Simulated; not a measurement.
# Au2PdLi, a composed functional: a self-consistent calculation at fixed positions

Program: an electronic-structure code (development build), plane waves with its own PAW datasets. The cell is a known structure type with other elements put in, then strained and with its atoms displaced. It was generated, and needn't be a real material.

## Input

Lengths are in Å, energies in eV and positions fractional. Keys for the starting density, mixing and convergence are left out.

```yaml
crystal:
  lattice:
    - [-0.012872, 3.099241, 3.072248]
    - [3.108428, -0.01262, 3.071996]
    - [3.130863, 3.121423, -0.035054]
  atoms:
    - { symbol: Au, position: [0.231465, 0.193441, 0.279647] }
    - { symbol: Au, position: [0.720362, 0.747298, 0.773414] }
    - { symbol: Pd, position: [0.055967, 0.937545, 0.051933] }
    - { symbol: Li, position: [0.510674, 0.475184, 0.529802] }
kpoints:
  mp_grid: { grid: [5, 5, 5], shift: [0.0, 0.0, 0.5] }
magnetization:
  spin_polarized: false
scf:
  occupations: { method: fermi_dirac }
  lower_state_search: "off"
hamiltonian:
  pseudopotentials: { kind: paw }
  xc: { exchange: { slater: 0.58, rpbe: 0.42 }, correlation: pbesol }
basis:
  ecutwfc: 420
```

## Result

- Free energy: -32987.4289 eV per cell, -8246.8572 eV per atom (its zero depends on the PAW datasets)
- Energy extrapolated to zero smearing: -32987.4114 eV per cell
- Valence electrons: 59
- k-points at the start of the run: 63
- Spin: not polarised

Electrons near each atom are the smooth valence density's integral over a sphere (radii in Å: Au 1.40, Pd 1.40, Li 1.40). The spheres may overlap, only waves up to 11 Å⁻¹ are summed, and the values aren't ionic charges.

| Atom | Electrons |
|---|---|
| Au 1 | 18.01 |
| Au 2 | 17.99 |
| Pd 3 | 17.62 |
| Li 4 | 3.11 |

Long-wave Fourier components of the smooth valence density, as its integral over the cell times exp(-iG·r), in electrons:

| h k l | d, Å | Re | Im |
|---|---|---|---|
| 0 0 1 | 3.623 | 9.94 | -3.76 |
| 1 0 0 | 3.588 | 9.35 | -4.54 |
| 0 1 0 | 3.588 | 14.5 | 5.54 |
| 1 1 1 | 3.568 | 7.50 | -4.02 |
| 0 1 1 | 3.126 | -10.1 | 0.27 |
| 1 0 1 | 3.116 | -13.0 | -7.66 |
| 1 1 0 | 3.089 | -8.64 | -7.25 |
| 1 1 2 | 2.210 | 24.8 | -5.25 |
| 1 0 -1 | 2.210 | 25.7 | 5.12 |
| 0 1 -1 | 2.206 | 22.9 | 11.7 |
| 1 -1 0 | 2.204 | 23.7 | -6.62 |
| 1 2 1 | 2.185 | 24.4 | 6.42 |
| 2 1 1 | 2.182 | 23.5 | -0.12 |
| 0 1 2 | 1.892 | 3.47 | -1.19 |

This state isn't known to be the ground state.
